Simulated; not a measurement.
# Y3TbCu4Mg2, PBE: a self-consistent calculation at fixed positions

Program: an electronic-structure code (development build), plane waves with its own PAW datasets. The cell is a crystal's, with a point defect. It was generated, and needn't be a real material.

## Input

Lengths are in Å, energies in eV and positions fractional. Keys for the starting density, mixing and convergence are left out.

```yaml
crystal:
  lattice:
    - [7.28191, -0.058737, -0.022274]
    - [-0.058737, 7.430565, -0.10157]
    - [-0.010926, -0.049822, 3.760345]
  atoms:
    - { symbol: "Y", position: [0.181111, 0.658091, 0.483889] }
    - { symbol: Tb, position: [0.317272, 0.196637, 0.495104] }
    - { symbol: "Y", position: [0.815562, 0.302706, 0.517742] }
    - { symbol: "Y", position: [0.663185, 0.813785, 0.536902] }
    - { symbol: Cu, position: [0.400694, 0.88064, 0.004728] }
    - { symbol: Cu, position: [0.120023, 0.399702, 0.993261] }
    - { symbol: Cu, position: [0.641889, 0.131821, 0.997798] }
    - { symbol: Cu, position: [0.863299, 0.596863, 0.013278] }
    - { symbol: Mg, position: [0.006704, 0.040582, 0.02657] }
    - { symbol: Mg, position: [0.470246, 0.487992, 0.03132] }
kpoints:
  mp_grid: { grid: [3, 3, 5], shift: [0.0, 0.0, 0.5] }
magnetization:
  spin_polarized: false
scf:
  occupations: { method: fermi_dirac }
  lower_state_search: "off"
hamiltonian:
  pseudopotentials: { kind: paw }
  xc: pbe
basis:
  ecutwfc: 420
```

## Result

- Free energy: -51834.2439 eV per cell, -5183.4244 eV per atom (its zero depends on the PAW datasets)
- Energy extrapolated to zero smearing: -51833.7492 eV per cell
- Valence electrons: 148
- k-points at the start of the run: 23
- Spin: not polarised

Electrons near each atom are the smooth valence density's integral over a sphere (radii in Å: Y 1.40, Tb 1.40, Cu 1.40, Mg 1.40). The spheres may overlap, only waves up to 11 Å⁻¹ are summed, and the values aren't ionic charges.

| Atom | Electrons |
|---|---|
| Y 1 | 8.93 |
| Tb 2 | 16.97 |
| Y 3 | 9.04 |
| Y 4 | 8.91 |
| Cu 5 | 18.59 |
| Cu 6 | 18.79 |
| Cu 7 | 18.72 |
| Cu 8 | 18.58 |
| Mg 9 | 9.03 |
| Mg 10 | 9.12 |

Long-wave Fourier components of the smooth valence density, as its integral over the cell times exp(-iG·r), in electrons:

| h k l | d, Å | Re | Im |
|---|---|---|---|
| 0 1 0 | 7.428 | -3.20 | -12.9 |
| 1 0 0 | 7.281 | -5.10 | -4.79 |
| 1 -1 0 | 5.242 | -22.4 | 3.69 |
| 1 1 0 | 5.158 | -31.2 | -0.71 |
| 0 0 1 | 3.759 | 46.0 | -2.57 |
| 0 2 0 | 3.714 | 1.79 | -8.02 |
| 2 0 0 | 3.641 | -5.03 | 5.71 |
| 0 1 -1 | 3.391 | -5.46 | 2.61 |
| 1 0 -1 | 3.349 | 4.55 | 9.37 |
| 1 0 1 | 3.332 | 0.54 | 8.44 |
| 1 -2 0 | 3.330 | -13.3 | 7.00 |
| 0 1 1 | 3.318 | -4.11 | 4.80 |
| 2 -1 0 | 3.290 | 19.2 | -8.19 |
| 1 2 0 | 3.287 | 31.9 | -5.18 |

This state isn't known to be the ground state.
